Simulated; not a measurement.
# C4H8, r2SCAN: a self-consistent calculation at fixed positions

Program: an electronic-structure code (development build), plane waves with its own PAW datasets. The system is an isolated atom, molecule or cluster in a periodic box.

## Input

Lengths are in Å, energies in eV and positions fractional. Keys for the starting density, mixing and convergence are left out.

```yaml
crystal:
  lattice:
    - [11.180947, 0.0, 0.0]
    - [0.0, 11.292531, 0.0]
    - [0.0, 0.0, 11.892778]
  atoms:
    - { symbol: C, position: [0.548515781, 0.577866345, 0.417449314] }
    - { symbol: C, position: [0.505801358, 0.517653606, 0.500061399] }
    - { symbol: C, position: [0.412080739, 0.418685636, 0.476769603] }
    - { symbol: C, position: [0.548107425, 0.539338368, 0.620194799] }
    - { symbol: H, position: [0.616936852, 0.6528671, 0.440533569] }
    - { symbol: H, position: [0.530410518, 0.568026045, 0.329612536] }
    - { symbol: H, position: [0.35059721, 0.458019802, 0.417388125] }
    - { symbol: H, position: [0.458179694, 0.3471329, 0.446859921] }
    - { symbol: H, position: [0.377606608, 0.400605082, 0.544468858] }
    - { symbol: H, position: [0.511915128, 0.612828162, 0.647775814] }
    - { symbol: H, position: [0.64940279, 0.533640599, 0.620672041] }
    - { symbol: H, position: [0.528373957, 0.46671308, 0.670387464] }
kpoints:
  mp_grid: { grid: [1, 1, 1], shift: [0.0, 0.0, 0.0] }
magnetization:
  spin_polarized: false
scf:
  occupations: { method: gaussian, width: 0.1815 }
  lower_state_search: "off"
hamiltonian:
  pseudopotentials: { kind: paw }
  xc: r2scan
basis:
  ecutwfc: 500
```

## Result

- Free energy: -1133.7329 eV per cell, -94.4777 eV per atom (its zero depends on the PAW datasets)
- Energy extrapolated to zero smearing: -1133.7329 eV per cell
- Valence electrons: 24
- k-points at the start of the run: 1
- Spin: not polarised

Electrons near each atom are the smooth valence density's integral over a sphere (radii in Å: C 1.06, H 0.66). The spheres may overlap, only waves up to 11 Å⁻¹ are summed, and the values aren't ionic charges.

| Atom | Electrons |
|---|---|
| C 1 | 4.65 |
| C 2 | 4.69 |
| C 3 | 4.89 |
| C 4 | 4.78 |
| H 5 | 0.79 |
| H 6 | 0.90 |
| H 7 | 0.89 |
| H 8 | 0.97 |
| H 9 | 1.14 |
| H 10 | 1.03 |
| H 11 | 0.83 |
| H 12 | 0.95 |

Long-wave Fourier components of the smooth valence density, as its integral over the cell times exp(-iG·r), in electrons:

| h k l | d, Å | Re | Im |
|---|---|---|---|
| 0 0 1 | 11.893 | -19.7 | 0.68 |
| 0 1 0 | 11.293 | -20.7 | 1.55 |
| 1 0 0 | 11.181 | -20.8 | 0.59 |
| 0 1 1 | 8.189 | 16.8 | -1.67 |
| 0 1 -1 | 8.189 | 17.0 | 0.32 |
| 1 0 1 | 8.146 | 16.0 | -0.49 |
| 1 0 -1 | 8.146 | 18.1 | 0.87 |
| 1 1 0 | 7.945 | 14.7 | -2.24 |
| 1 -1 0 | 7.945 | 21.3 | 1.04 |
| 1 1 1 | 6.607 | -10.6 | 2.05 |
| 1 1 -1 | 6.607 | -13.0 | -0.60 |
| 1 -1 1 | 6.607 | -16.5 | -0.39 |
| 1 -1 -1 | 6.607 | -18.6 | -1.48 |
| 0 0 2 | 5.946 | 10.3 | 0.34 |

This state isn't known to be the ground state.
